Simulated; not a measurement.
# O3PbTi, a composed functional +U: a self-consistent calculation at fixed positions

Program: an electronic-structure code (development build), plane waves with its own PAW datasets. The cell is strained, with displaced atoms. It was generated, and needn't be a real material.

## Input

Lengths are in Å, energies in eV and positions fractional. Keys for the starting density, mixing and convergence are left out.

```yaml
crystal:
  lattice:
    - [3.87965377, 0.02945402, -0.07992364]
    - [0.02945402, 3.87973044, -0.05080862]
    - [-0.0846508, -0.05381374, 4.10434759]
  atoms:
    - { symbol: O, position: [0.4912277, 0.00084074, 0.61846109] }
    - { symbol: O, position: [0.98918546, 0.49991381, 0.61168117] }
    - { symbol: O, position: [0.50099366, 0.5112258, 0.14122579] }
    - { symbol: Pb, position: [0.99141979, 0.99544509, 0.00490317] }
    - { symbol: Ti, position: [0.50545652, 0.49949064, 0.52882169] }
kpoints:
  mp_grid: { grid: [5, 5, 5], shift: [0.0, 0.0, 0.0] }
magnetization:
  spin_polarized: false
scf:
  occupations: { method: fermi_dirac }
  lower_state_search: "off"
hamiltonian:
  pseudopotentials: { kind: paw }
  xc: { exchange: r2scan, correlation: pbe }
  hubbard:
    projectors: all-electron-ortho-atomic
    sites: [{ species: Ti, l: d, u: 6.06, j: 0.78 }]
basis:
  ecutwfc: 500
```

## Result

- Free energy: -16129.1783 eV per cell, -3225.8357 eV per atom (its zero depends on the PAW datasets)
- Energy extrapolated to zero smearing: -16129.1783 eV per cell
- Valence electrons: 44
- k-points at the start of the run: 63
- Spin: not polarised

Electrons near each atom are the smooth valence density's integral over a sphere (radii in Å: O 0.95, Pb 1.40, Ti 1.40). The spheres may overlap, only waves up to 11 Å⁻¹ are summed, and the values aren't ionic charges.

| Atom | Electrons |
|---|---|
| O 1 | 5.80 |
| O 2 | 5.81 |
| O 3 | 5.94 |
| Pb 4 | 11.83 |
| Ti 5 | 12.64 |

Eigenvalues of the Hubbard occupation matrices (for one spin):

- Ti 5 3d: 0.11 0.18 0.19 0.26 0.31

Long-wave Fourier components of the smooth valence density, as the integral over the cell of the density times exp(-iG·r), in electrons:

| h k l | d, Å | Re | Im |
|---|---|---|---|
| 0 0 1 | 4.101 | -3.54 | 4.09 |
| 0 1 0 | 3.878 | -4.26 | 0.56 |
| 1 0 0 | 3.877 | -4.28 | 0.89 |
| 1 0 -1 | 2.877 | 11.0 | -1.72 |
| 0 1 -1 | 2.855 | 10.9 | -1.66 |
| 0 1 1 | 2.782 | 11.2 | 2.46 |
| 1 1 0 | 2.762 | 9.12 | -0.51 |
| 1 0 1 | 2.761 | 10.5 | 1.87 |
| 1 -1 0 | 2.722 | 9.01 | -0.36 |
| 1 1 -1 | 2.343 | 7.75 | 7.84 |
| 1 -1 -1 | 2.279 | 7.03 | 7.68 |
| 1 -1 1 | 2.257 | 8.00 | -5.93 |
| 1 1 1 | 2.242 | 7.49 | -5.96 |
| 0 0 2 | 2.050 | 9.14 | -11.5 |

This state isn't known to be the ground state.
